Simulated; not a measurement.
# As4Mn4Eu4, PBE +U: a self-consistent calculation at fixed positions

Program: an electronic-structure code (development build), plane waves with its own PAW datasets. The cell is a known structure type with other elements put in, at an estimated volume. It was generated, and needn't be a real material.

## Input

Lengths are in Å, energies in eV and positions fractional. Keys for the starting density, mixing and convergence are left out.

```yaml
crystal:
  lattice:
    - [0.0, 4.1990568, 0.0]
    - [8.3981136, 0.0, 0.0]
    - [2.0995284, 2.0995284, -7.49652428]
  atoms:
    - { symbol: As, position: [0.0, 0.0, 0.0] }
    - { symbol: As, position: [0.0, 0.5, 0.0] }
    - { symbol: As, position: [0.75, 0.125, 0.5] }
    - { symbol: As, position: [0.75, 0.625, 0.5] }
    - { symbol: Mn, position: [0.16511, 0.082555, 0.66978], spin: 4.5 }
    - { symbol: Mn, position: [0.16511, 0.582555, 0.66978], spin: 4.5 }
    - { symbol: Mn, position: [0.91511, 0.207555, 0.16978], spin: 4.5 }
    - { symbol: Mn, position: [0.91511, 0.707555, 0.16978], spin: 4.5 }
    - { symbol: Eu, position: [0.5808, 0.2904, 0.8384], spin: 7.0 }
    - { symbol: Eu, position: [0.5808, 0.7904, 0.8384], spin: 7.0 }
    - { symbol: Eu, position: [0.3308, 0.4154, 0.3384], spin: 7.0 }
    - { symbol: Eu, position: [0.3308, 0.9154, 0.3384], spin: 7.0 }
kpoints:
  mp_grid: { grid: [5, 3, 3], shift: [0.0, 0.5, 0.0] }
magnetization:
  spin_polarized: true
scf:
  occupations: { method: fermi_dirac }
hamiltonian:
  pseudopotentials: { kind: paw }
  xc: pbe
  hubbard:
    projectors: all-electron-ortho-atomic
    sites:
      - { species: Eu, l: f, u: 6.79, j: 0.74 }
      - { species: Mn, l: d, u: 3.35, j: 0.55 }
basis:
  ecutwfc: 420
```

## Result

- Free energy: -70086.6932 eV per cell, -5840.5578 eV per atom (its zero depends on the PAW datasets)
- Energy extrapolated to zero smearing: -70086.6754 eV per cell
- Valence electrons: 188
- k-points at the start of the run: 23
- Spin: collinear
- Total spin moment of the cell: about 12.0 μB

Electrons near each atom are the smooth valence density's integral over a sphere (radii in Å: As 1.40, Mn 1.40, Eu 1.40). The spheres may overlap, only waves up to 11 Å⁻¹ are summed, and the values aren't ionic charges. The spin moments are the program's own, from other spheres that don't overlap.

| Atom | Electrons | Spin moment, μB |
|---|---|---|
| As 1 | 14.36 | -0.02 |
| As 2 | 14.36 | -0.02 |
| As 3 | 14.36 | -0.02 |
| As 4 | 14.36 | -0.02 |
| Mn 5 | 14.29 | -3.93 |
| Mn 6 | 14.29 | -3.93 |
| Mn 7 | 14.29 | -3.93 |
| Mn 8 | 14.29 | -3.93 |
| Eu 9 | 14.92 | 6.96 |
| Eu 10 | 14.92 | 6.96 |
| Eu 11 | 14.92 | 6.96 |
| Eu 12 | 14.92 | 6.96 |

Long-wave Fourier components of the smooth valence density, as its integral over the cell times exp(-iG·r), in electrons:

| h k l | d, Å | Re | Im |
|---|---|---|---|
| 0 2 0 | 4.043 | 5.93 | -23.5 |
| 0 2 1 | 4.043 | 5.93 | 23.5 |
| 1 0 0 | 4.043 | 23.5 | 5.93 |
| 1 0 1 | 4.043 | 23.5 | -5.93 |
| 0 0 2 | 3.748 | 0.82 | 2.10 |
| 0 2 2 | 3.215 | -21.3 | -18.6 |
| 0 2 -1 | 3.215 | -21.3 | 18.6 |
| 1 0 2 | 3.215 | 18.6 | -21.3 |
| 1 0 -1 | 3.215 | 18.6 | 21.3 |
| 1 2 0 | 2.760 | 38.3 | -65.1 |
| 1 2 2 | 2.760 | 38.3 | 65.1 |
| 1 -2 1 | 2.760 | 38.3 | 65.1 |
| 1 -2 -1 | 2.760 | 38.3 | -65.1 |
| 0 2 3 | 2.440 | 63.5 | 13.6 |

This state isn't known to be the ground state.
